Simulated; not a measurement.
# Cd3C, r2SCAN with spin-orbit coupling: a self-consistent calculation at fixed positions

Program: an electronic-structure code (development build), plane waves with its own PAW datasets. The cell is a known structure type with other elements put in, at an estimated volume. It was generated, and needn't be a real material.

## Input

Lengths are in Å, energies in eV and positions fractional. Keys for the starting density, mixing and convergence are left out.

```yaml
crystal:
  lattice:
    - [0.0, 3.423762, 3.423762]
    - [3.423762, 0.0, 3.423762]
    - [3.423762, 3.423762, 0.0]
  atoms:
    - { symbol: Cd, position: [0.25, 0.25, 0.25] }
    - { symbol: Cd, position: [0.75, 0.75, 0.75] }
    - { symbol: C, position: [0.0, 0.0, 0.0] }
    - { symbol: Cd, position: [0.5, 0.5, 0.5] }
kpoints:
  mp_grid: { grid: [5, 5, 5], shift: [0.0, 0.0, 0.0] }
magnetization:
  noncollinear: true
  spin_orbit: true
scf:
  occupations: { method: fermi_dirac }
hamiltonian:
  pseudopotentials: { kind: paw_fr }
  xc: r2scan
basis:
  ecutwfc: 500
```

## Result

- Free energy: -25026.7834 eV per cell, -6256.6959 eV per atom (its zero depends on the PAW datasets)
- Energy extrapolated to zero smearing: -25026.7697 eV per cell
- Valence electrons: 64
- k-points at the start of the run: 10
- Spin: spinor wavefunctions, with every site's spin moment under 0.01 μB

Electrons near each atom are the smooth valence density's integral over a sphere (radii in Å: Cd 1.40, C 1.06). The spheres may overlap, only waves up to 11 Å⁻¹ are summed, and the values aren't ionic charges.

| Atom | Electrons |
|---|---|
| Cd 1 | 18.62 |
| Cd 2 | 18.62 |
| C 3 | 3.07 |
| Cd 4 | 18.74 |

Long-wave Fourier components of the smooth valence density, as its integral over the cell times exp(-iG·r), in electrons:

| h k l | d, Å | Re | Im |
|---|---|---|---|
| 0 0 1 | 3.953 | -12.7 | 0.00 |
| 0 1 0 | 3.953 | -12.7 | 0.00 |
| 1 0 0 | 3.953 | -12.7 | 0.00 |
| 1 1 1 | 3.953 | -12.7 | 0.00 |
| 0 1 1 | 3.424 | -11.9 | 0.00 |
| 1 0 1 | 3.424 | -11.9 | 0.00 |
| 1 1 0 | 3.424 | -11.9 | 0.00 |
| 0 1 -1 | 2.421 | 35.6 | 0.00 |
| 1 0 -1 | 2.421 | 35.6 | 0.00 |
| 1 1 2 | 2.421 | 35.6 | 0.00 |
| 1 2 1 | 2.421 | 35.6 | 0.00 |
| 1 -1 0 | 2.421 | 35.6 | 0.00 |
| 2 1 1 | 2.421 | 35.6 | 0.00 |
| 0 1 2 | 2.065 | -8.51 | 0.00 |

This state isn't known to be the ground state.
